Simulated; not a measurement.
# Ni2Si4Er4, a composed functional: a self-consistent calculation at fixed positions

Program: an electronic-structure code (development build), plane waves with its own PAW datasets. The cell is a known structure type with other elements put in, then strained and with its atoms displaced. It was generated, and needn't be a real material.

## Input

Lengths are in Å, energies in eV and positions fractional. Keys for the starting density, mixing and convergence are left out.

```yaml
crystal:
  lattice:
    - [-0.035275, 4.13471, -0.012575]
    - [5.099404, -2.111886, 0.104364]
    - [-0.651437, 2.097953, -8.712609]
  atoms:
    - { symbol: Ni, position: [0.220272, 0.882937, 0.348166] }
    - { symbol: Ni, position: [0.726711, 0.098577, 0.643004] }
    - { symbol: Si, position: [0.30802, 0.246919, 0.572384] }
    - { symbol: Si, position: [0.675853, 0.752055, 0.430029] }
    - { symbol: Si, position: [0.513458, 0.868699, 0.870769] }
    - { symbol: Si, position: [0.514673, 0.116138, 0.126621] }
    - { symbol: Er, position: [0.979738, 0.667649, 0.68417] }
    - { symbol: Er, position: [0.034488, 0.357833, 0.335008] }
    - { symbol: Er, position: [0.126159, 0.264293, 0.904967] }
    - { symbol: Er, position: [0.841855, 0.750515, 0.07557] }
kpoints:
  mp_grid: { grid: [5, 4, 2], shift: [0.5, 0.5, 0.0] }
magnetization:
  spin_polarized: false
scf:
  occupations: { method: fermi_dirac }
  lower_state_search: standard
hamiltonian:
  pseudopotentials: { kind: paw }
  xc: { exchange: r2scan, correlation: pbesol }
basis:
  ecutwfc: 500
```

## Result

- Free energy: -62702.4345 eV per cell, -6270.2434 eV per atom (its zero depends on the PAW datasets)
- Energy extrapolated to zero smearing: -62701.7038 eV per cell
- Valence electrons: 140
- k-points at the start of the run: 20
- Spin: not polarised

Electrons near each atom are the smooth valence density's integral over a sphere (radii in Å: Ni 1.38, Si 1.40, Er 1.40). The spheres may overlap, only waves up to 11 Å⁻¹ are summed, and the values aren't ionic charges.

| Atom | Electrons |
|---|---|
| Ni 1 | 18.04 |
| Ni 2 | 18.02 |
| Si 3 | 3.57 |
| Si 4 | 3.70 |
| Si 5 | 3.73 |
| Si 6 | 3.63 |
| Er 7 | 20.08 |
| Er 8 | 20.05 |
| Er 9 | 20.12 |
| Er 10 | 20.12 |

Long-wave Fourier components of the smooth valence density, as its integral over the cell times exp(-iG·r), in electrons:

| h k l | d, Å | Re | Im |
|---|---|---|---|
| 0 0 1 | 8.692 | -5.65 | 2.83 |
| 0 1 0 | 5.061 | 6.84 | 3.42 |
| 0 1 -1 | 4.559 | -11.9 | 0.65 |
| 0 0 2 | 4.346 | -9.82 | 4.00 |
| 0 1 1 | 4.209 | 2.89 | 2.67 |
| 1 -1 1 | 3.791 | 29.0 | 0.63 |
| 1 0 0 | 3.740 | 48.5 | 1.01 |
| 1 -1 0 | 3.727 | -6.58 | 1.72 |
| 1 0 1 | 3.694 | -12.9 | 2.67 |
| 0 1 -2 | 3.458 | -22.7 | 4.50 |
| 1 -1 2 | 3.268 | 3.09 | 4.17 |
| 1 0 -1 | 3.224 | 15.3 | 3.38 |
| 0 1 2 | 3.157 | 28.1 | -6.78 |
| 1 -1 -1 | 3.149 | 36.3 | 2.87 |

This state isn't known to be the ground state.
